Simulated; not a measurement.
# O4Ba2K2Cs4, r2SCAN with spin-orbit coupling: a self-consistent calculation at fixed positions

Program: an electronic-structure code (development build), plane waves with its own PAW datasets. The cell is a known structure type with other elements put in, at an estimated volume. It was generated, and needn't be a real material.

## Input

Lengths are in Å, energies in eV and positions fractional. Keys for the starting density, mixing and convergence are left out.

```yaml
crystal:
  lattice:
    - [11.852788, 0.0, 0.0]
    - [0.0, 6.323953, 0.0]
    - [0.0, 0.0, 4.622772]
  atoms:
    - { symbol: O, position: [0.1442, 0.753, 0.0] }
    - { symbol: O, position: [0.8558, 0.247, 0.0] }
    - { symbol: O, position: [0.6442, 0.747, 0.5] }
    - { symbol: O, position: [0.3558, 0.253, 0.5] }
    - { symbol: Ba, position: [0.0, 0.0, 0.0] }
    - { symbol: Ba, position: [0.5, 0.5, 0.5] }
    - { symbol: K, position: [0.0, 0.5, 0.5] }
    - { symbol: K, position: [0.5, 0.0, 0.0] }
    - { symbol: Cs, position: [0.2648, 0.3996, 0.0] }
    - { symbol: Cs, position: [0.7352, 0.6004, 0.0] }
    - { symbol: Cs, position: [0.7648, 0.1004, 0.5] }
    - { symbol: Cs, position: [0.2352, 0.8996, 0.5] }
kpoints:
  mp_grid: { grid: [2, 3, 4], shift: [0.5, 0.0, 0.5] }
magnetization:
  noncollinear: true
  spin_orbit: true
scf:
  occupations: { method: gaussian, width: 0.0108 }
hamiltonian:
  pseudopotentials: { kind: paw_fr }
  xc: r2scan
basis:
  ecutwfc: 500
```

## Result

- Free energy: -39953.9263 eV per cell, -3329.4939 eV per atom (its zero depends on the PAW datasets)
- Energy extrapolated to zero smearing: -39953.9263 eV per cell
- Valence electrons: 98
- k-points at the start of the run: 4
- Spin: spinor wavefunctions, with every site's spin moment under 0.01 μB

Electrons near each atom are the smooth valence density's integral over a sphere (radii in Å: O 0.95, Ba 1.40, K 1.40, Cs 1.40). The spheres may overlap, only waves up to 11 Å⁻¹ are summed, and the values aren't ionic charges.

| Atom | Electrons |
|---|---|
| O 1 | 5.65 |
| O 2 | 5.65 |
| O 3 | 5.65 |
| O 4 | 5.65 |
| Ba 5 | 7.56 |
| Ba 6 | 7.56 |
| K 7 | 7.82 |
| K 8 | 7.82 |
| Cs 9 | 6.76 |
| Cs 10 | 6.76 |
| Cs 11 | 6.76 |
| Cs 12 | 6.76 |

Long-wave Fourier components of the smooth valence density, as its integral over the cell times exp(-iG·r), in electrons:

| h k l | d, Å | Re | Im |
|---|---|---|---|
| 2 0 0 | 5.926 | -2.10 | 0.00 |
| 1 1 0 | 5.580 | 1.82 | 0.00 |
| 1 -1 0 | 5.580 | 1.82 | 0.00 |
| 2 1 0 | 4.324 | 24.3 | 0.00 |
| 2 -1 0 | 4.324 | -24.3 | 0.00 |
| 1 0 1 | 4.307 | 10.2 | 0.00 |
| 1 0 -1 | 4.307 | 10.2 | 0.00 |
| 0 1 1 | 3.732 | 7.74 | 0.00 |
| 0 1 -1 | 3.732 | 7.74 | 0.00 |
| 1 1 1 | 3.560 | 6.80 | 0.00 |
| 1 1 -1 | 3.560 | 6.80 | 0.00 |
| 1 -1 1 | 3.560 | -6.80 | 0.00 |
| 1 -1 -1 | 3.560 | -6.80 | 0.00 |
| 3 1 0 | 3.351 | -6.04 | 0.00 |

This state isn't known to be the ground state.
